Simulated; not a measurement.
# TeKCl6, PBE: a self-consistent calculation at fixed positions

Program: an electronic-structure code (development build), plane waves with its own PAW datasets. The cell is a crystal's, with a point defect. It was generated, and needn't be a real material.

## Input

Lengths are in Å, energies in eV and positions fractional. Keys for the starting density, mixing and convergence are left out.

```yaml
crystal:
  lattice:
    - [0.003421, 6.891856, -0.169003]
    - [6.851647, 0.003421, -0.009101]
    - [3.43397, 3.567143, -5.068802]
  atoms:
    - { symbol: Te, position: [0.038762, 0.015699, 0.997669] }
    - { symbol: K, position: [0.728779, 0.240672, 0.476135] }
    - { symbol: Cl, position: [0.260743, 0.259255, 0.496575] }
    - { symbol: Cl, position: [0.706022, 0.742329, 0.515154] }
    - { symbol: Cl, position: [0.258509, 0.303454, 0.976429] }
    - { symbol: Cl, position: [0.260135, 0.709929, 0.004548] }
    - { symbol: Cl, position: [0.764521, 0.750343, 0.006267] }
    - { symbol: Cl, position: [0.732459, 0.218749, 0.037202] }
kpoints:
  mp_grid: { grid: [3, 3, 4], shift: [0.5, 0.0, 0.0] }
magnetization:
  spin_polarized: false
scf:
  occupations: { method: fermi_dirac, width: 0.055 }
  lower_state_search: "off"
hamiltonian:
  pseudopotentials: { kind: paw }
  xc: pbe
basis:
  ecutwfc: 420
```

## Result

- Free energy: -15000.7302 eV per cell, -1875.0913 eV per atom (its zero depends on the PAW datasets)
- Energy extrapolated to zero smearing: -15000.7142 eV per cell
- Valence electrons: 67
- k-points at the start of the run: 19
- Spin: not polarised

Electrons near each atom are the smooth valence density's integral over a sphere (radii in Å: Te 1.40, K 1.40, Cl 1.28). The spheres may overlap, only waves up to 11 Å⁻¹ are summed, and the values aren't ionic charges.

| Atom | Electrons |
|---|---|
| Te 1 | 13.88 |
| K 2 | 7.80 |
| Cl 3 | 6.15 |
| Cl 4 | 6.14 |
| Cl 5 | 6.19 |
| Cl 6 | 6.13 |
| Cl 7 | 6.14 |
| Cl 8 | 6.16 |

Long-wave Fourier components of the smooth valence density, as its integral over the cell times exp(-iG·r), in electrons:

| h k l | d, Å | Re | Im |
|---|---|---|---|
| 1 0 1 | 5.795 | 17.8 | -9.75 |
| 0 1 1 | 5.650 | 9.19 | 5.93 |
| 0 1 0 | 5.636 | 10.7 | -8.05 |
| 1 0 0 | 5.538 | 9.00 | 3.88 |
| 0 0 1 | 4.975 | 16.2 | -1.29 |
| 1 1 1 | 4.859 | 15.9 | -2.39 |
| 1 -1 0 | 4.855 | 15.9 | 2.01 |
| 1 1 2 | 3.541 | 6.38 | 0.32 |
| 1 -1 1 | 3.532 | 7.37 | 3.31 |
| 2 0 1 | 3.443 | 5.59 | 0.41 |
| 0 2 1 | 3.426 | 7.98 | -1.06 |
| 1 -1 -1 | 3.420 | 7.54 | -2.34 |
| 1 1 0 | 3.415 | 6.94 | 0.75 |
| 1 0 2 | 3.047 | 8.78 | 2.43 |

This state isn't known to be the ground state.
